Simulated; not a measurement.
# SrPt2S2, PBE: a self-consistent calculation at fixed positions

Program: an electronic-structure code (development build), plane waves with its own PAW datasets. The cell is a known structure type with other elements put in, at an estimated volume. It was generated, and needn't be a real material.

## Input

Lengths are in Å, energies in eV and positions fractional. Keys for the starting density, mixing and convergence are left out.

```yaml
crystal:
  lattice:
    - [0.0, 4.02335, 0.0]
    - [4.02335, 0.0, 0.0]
    - [2.011675, 2.011675, -6.338239]
  atoms:
    - { symbol: Sr, position: [0.0, 0.0, 0.0] }
    - { symbol: Pt, position: [0.25, 0.75, 0.5] }
    - { symbol: Pt, position: [0.75, 0.25, 0.5] }
    - { symbol: S, position: [0.36, 0.36, 0.28] }
    - { symbol: S, position: [0.64, 0.64, 0.72] }
kpoints:
  mp_grid: { grid: [5, 5, 3], shift: [0.0, 0.0, 0.5] }
magnetization:
  spin_polarized: false
scf:
  occupations: { method: gaussian, width: 0.0435 }
  lower_state_search: "off"
hamiltonian:
  pseudopotentials: { kind: paw }
  xc: pbe
basis:
  ecutwfc: 420
```

## Result

- Free energy: -30396.2089 eV per cell, -6079.2418 eV per atom (its zero depends on the PAW datasets)
- Energy extrapolated to zero smearing: -30396.2063 eV per cell
- Valence electrons: 58
- k-points at the start of the run: 24
- Spin: not polarised

Electrons near each atom are the smooth valence density's integral over a sphere (radii in Å: Sr 1.40, Pt 1.40, S 1.32). The spheres may overlap, only waves up to 11 Å⁻¹ are summed, and the values aren't ionic charges.

| Atom | Electrons |
|---|---|
| Sr 1 | 7.97 |
| Pt 2 | 17.14 |
| Pt 3 | 17.14 |
| S 4 | 5.50 |
| S 5 | 5.50 |

Long-wave Fourier components of the smooth valence density, as its integral over the cell times exp(-iG·r), in electrons:

| h k l | d, Å | Re | Im |
|---|---|---|---|
| 0 0 1 | 6.338 | -25.7 | 0.00 |
| 0 1 0 | 3.835 | 1.24 | 0.00 |
| 0 1 1 | 3.835 | 1.23 | 0.00 |
| 1 0 0 | 3.835 | 1.24 | 0.00 |
| 1 0 1 | 3.835 | 1.23 | 0.00 |
| 0 0 2 | 3.169 | 22.3 | 0.00 |
| 0 1 2 | 2.914 | 8.58 | 0.00 |
| 0 1 -1 | 2.914 | 8.58 | 0.00 |
| 1 0 2 | 2.914 | 8.58 | 0.00 |
| 1 0 -1 | 2.914 | 8.58 | 0.00 |
| 1 1 1 | 2.845 | -11.7 | 0.00 |
| 1 -1 0 | 2.845 | -11.7 | 0.00 |
| 1 1 0 | 2.595 | 21.9 | 0.00 |
| 1 1 2 | 2.595 | 21.9 | 0.00 |

This state isn't known to be the ground state.
